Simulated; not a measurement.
# RbTiF3, PBE: a self-consistent calculation at fixed positions

Program: an electronic-structure code (development build), plane waves with its own PAW datasets. The cell is a known structure type with other elements put in, at an estimated volume. It was generated, and needn't be a real material.

## Input

Lengths are in Å, energies in eV and positions fractional. Keys for the starting density, mixing and convergence are left out.

```yaml
crystal:
  lattice:
    - [4.09983696, 0.0, 0.0]
    - [0.0, 4.09983696, 0.0]
    - [0.0, 0.0, 4.4132615]
  atoms:
    - { symbol: Rb, position: [0.0, 0.0, 0.0] }
    - { symbol: Ti, position: [0.5, 0.5, 0.5251] }
    - { symbol: F, position: [0.5, 0.5, 0.9509] }
    - { symbol: F, position: [0.5, 0.0, 0.4742] }
    - { symbol: F, position: [0.0, 0.5, 0.4742] }
kpoints:
  mp_grid: { grid: [5, 5, 4], shift: [0.5, 0.5, 0.0] }
magnetization:
  spin_polarized: false
scf:
  occupations: { method: fermi_dirac }
  lower_state_search: "off"
hamiltonian:
  pseudopotentials: { kind: paw }
  xc: pbe
basis:
  ecutwfc: 420
```

## Result

- Free energy: -8196.5983 eV per cell, -1639.3197 eV per atom (its zero depends on the PAW datasets)
- Energy extrapolated to zero smearing: -8196.4890 eV per cell
- Valence electrons: 42
- k-points at the start of the run: 18
- Spin: not polarised

Electrons near each atom are the smooth valence density's integral over a sphere (radii in Å: Rb 1.40, Ti 1.40, F 0.96). The spheres may overlap, only waves up to 11 Å⁻¹ are summed, and the values aren't ionic charges.

| Atom | Electrons |
|---|---|
| Rb 1 | 7.49 |
| Ti 2 | 11.44 |
| F 3 | 6.75 |
| F 4 | 6.74 |
| F 5 | 6.74 |

Long-wave Fourier components of the smooth valence density, as its integral over the cell times exp(-iG·r), in electrons:

| h k l | d, Å | Re | Im |
|---|---|---|---|
| 0 0 1 | 4.413 | -9.54 | 1.34 |
| 0 1 0 | 4.100 | -9.39 | 0.00 |
| 1 0 0 | 4.100 | -9.39 | 0.00 |
| 0 1 1 | 3.004 | 6.22 | -2.86 |
| 0 1 -1 | 3.004 | 6.22 | 2.86 |
| 1 0 1 | 3.004 | 6.22 | -2.86 |
| 1 0 -1 | 3.004 | 6.22 | 2.86 |
| 1 1 0 | 2.899 | 5.78 | 0.00 |
| 1 -1 0 | 2.899 | 5.78 | 0.00 |
| 1 1 1 | 2.423 | 10.9 | 4.00 |
| 1 1 -1 | 2.423 | 10.9 | -4.00 |
| 1 -1 1 | 2.423 | 10.9 | 4.00 |
| 1 -1 -1 | 2.423 | 10.9 | -4.00 |
| 0 0 2 | 2.207 | 19.7 | 3.66 |

This state isn't known to be the ground state.
